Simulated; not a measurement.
# ZnFe, PBE: a self-consistent calculation at fixed positions

Program: an electronic-structure code (development build), plane waves with its own PAW datasets. The cell is a crystal's, with a point defect. It was generated, and needn't be a real material.

## Input

Lengths are in Å, energies in eV and positions fractional. Keys for the starting density, mixing and convergence are left out.

```yaml
crystal:
  lattice:
    - [0.050431, 2.744129, 2.823646]
    - [2.772985, -0.006439, 2.880515]
    - [2.715389, 2.743403, 0.051157]
  atoms:
    - { symbol: Zn, position: [0.711189, 0.768179, 0.716642] }
    - { symbol: Fe, position: [0.171849, 0.242519, 0.275996] }
kpoints:
  mp_grid: { grid: [6, 6, 6], shift: [0.0, 0.5, 0.5] }
magnetization:
  spin_polarized: false
scf:
  occupations: { method: gaussian, width: 0.024 }
hamiltonian:
  pseudopotentials: { kind: paw }
  xc: pbe
basis:
  ecutwfc: 420
```

## Result

- Free energy: -7796.2668 eV per cell, -3898.1334 eV per atom (its zero depends on the PAW datasets)
- Energy extrapolated to zero smearing: -7796.2643 eV per cell
- Valence electrons: 28
- k-points at the start of the run: 108
- Spin: not polarised

Electrons near each atom are the smooth valence density's integral over a sphere (radii in Å: Zn 1.40, Fe 1.40). The spheres may overlap, only waves up to 11 Å⁻¹ are summed, and the values aren't ionic charges.

| Atom | Electrons |
|---|---|
| Zn 1 | 11.03 |
| Fe 2 | 15.03 |

Long-wave Fourier components of the smooth valence density, as its integral over the cell times exp(-iG·r), in electrons:

| h k l | d, Å | Re | Im |
|---|---|---|---|
| 0 1 0 | 3.236 | 1.57 | -3.15 |
| 1 1 1 | 3.226 | -1.43 | 2.78 |
| 1 0 0 | 3.150 | 3.45 | -1.93 |
| 0 0 1 | 3.148 | -3.73 | -3.09 |
| 1 1 0 | 2.825 | -17.4 | -6.66 |
| 1 0 1 | 2.747 | -17.3 | -6.95 |
| 0 1 1 | 2.717 | -18.5 | 0.49 |
| 1 2 1 | 1.998 | 13.9 | 4.89 |
| 0 1 -1 | 1.971 | 14.2 | -0.26 |
| 2 1 1 | 1.967 | 10.7 | 9.83 |
| 1 -1 0 | 1.934 | 13.2 | 5.70 |
| 1 1 2 | 1.929 | 13.3 | 4.95 |
| 1 0 -1 | 1.921 | 12.7 | 5.18 |
| 1 2 0 | 1.713 | -3.88 | 0.43 |

This state isn't known to be the ground state.
